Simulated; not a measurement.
# Cl12Hf2Fe2, a composed functional: a self-consistent calculation at fixed positions

Program: an electronic-structure code (development build), plane waves with its own PAW datasets. The cell is strained, with displaced atoms. It was generated, and needn't be a real material.

## Input

Lengths are in Å, energies in eV and positions fractional. Keys for the starting density, mixing and convergence are left out.

```yaml
crystal:
  lattice:
    - [3.144053, 5.437047, -0.111847]
    - [-3.106366, 5.415289, 0.004397]
    - [-0.21824, -0.11647, 11.769396]
  atoms:
    - { symbol: Cl, position: [0.336151, 0.983766, 0.637839] }
    - { symbol: Cl, position: [0.70332, 0.334504, 0.629951] }
    - { symbol: Cl, position: [0.962827, 0.696225, 0.627007] }
    - { symbol: Cl, position: [0.700306, 0.972373, 0.86691] }
    - { symbol: Cl, position: [0.968888, 0.341126, 0.871302] }
    - { symbol: Cl, position: [0.34101, 0.673458, 0.871737] }
    - { symbol: Cl, position: [0.657194, 0.025625, 0.36295] }
    - { symbol: Cl, position: [0.309537, 0.674904, 0.358982] }
    - { symbol: Cl, position: [0.01936, 0.314382, 0.369198] }
    - { symbol: Cl, position: [0.294848, 0.034426, 0.126455] }
    - { symbol: Cl, position: [0.028456, 0.671195, 0.135226] }
    - { symbol: Cl, position: [0.671787, 0.313212, 0.136487] }
    - { symbol: Hf, position: [0.657039, 0.669737, 0.750075] }
    - { symbol: Hf, position: [0.337669, 0.341792, 0.257658] }
    - { symbol: Fe, position: [0.001811, 0.987832, 0.754038] }
    - { symbol: Fe, position: [0.996344, 0.003049, 0.246894] }
kpoints:
  mp_grid: { grid: [4, 4, 2], shift: [0.0, 0.0, 0.0] }
magnetization:
  spin_polarized: false
scf:
  occupations: { method: fermi_dirac }
  lower_state_search: "off"
hamiltonian:
  pseudopotentials: { kind: paw }
  xc: { exchange: r2scan, correlation: pbesol }
basis:
  ecutwfc: 500
```

## Result

- Free energy: -53534.0966 eV per cell, -3345.8810 eV per atom (its zero depends on the PAW datasets)
- Energy extrapolated to zero smearing: -53534.0964 eV per cell
- Valence electrons: 168
- k-points at the start of the run: 20
- Spin: not polarised

Electrons near each atom are the smooth valence density's integral over a sphere (radii in Å: Cl 1.28, Hf 1.40, Fe 1.40). The spheres may overlap, only waves up to 11 Å⁻¹ are summed, and the values aren't ionic charges.

| Atom | Electrons |
|---|---|
| Cl 1 | 6.32 |
| Cl 2 | 6.30 |
| Cl 3 | 6.27 |
| Cl 4 | 6.30 |
| Cl 5 | 6.30 |
| Cl 6 | 6.28 |
| Cl 7 | 6.34 |
| Cl 8 | 6.36 |
| Cl 9 | 6.27 |
| Cl 10 | 6.25 |
| Cl 11 | 6.32 |
| Cl 12 | 6.30 |
| Hf 13 | 23.95 |
| Hf 14 | 23.99 |
| Fe 15 | 15.24 |
| Fe 16 | 15.40 |

Long-wave Fourier components of the smooth valence density, as its integral over the cell times exp(-iG·r), in electrons:

| h k l | d, Å | Re | Im |
|---|---|---|---|
| 0 0 1 | 11.762 | 0.04 | -0.60 |
| 0 0 2 | 5.881 | -80.7 | 2.23 |
| 1 0 0 | 5.429 | 7.74 | 0.69 |
| 1 1 0 | 5.425 | 10.8 | 0.62 |
| 0 1 0 | 5.399 | 7.40 | 1.35 |
| 1 0 -1 | 5.010 | 41.6 | 0.79 |
| 1 1 -1 | 4.964 | -39.1 | 1.08 |
| 0 1 1 | 4.949 | -40.7 | 2.22 |
| 1 1 1 | 4.890 | 43.2 | -2.36 |
| 0 1 -1 | 4.866 | 42.1 | -0.30 |
| 1 0 1 | 4.852 | -38.8 | -0.73 |
| 1 0 -2 | 4.075 | -5.28 | 1.79 |
| 1 1 -2 | 4.027 | -6.24 | -1.16 |
| 0 1 2 | 4.022 | -4.44 | -3.55 |

This state isn't known to be the ground state.
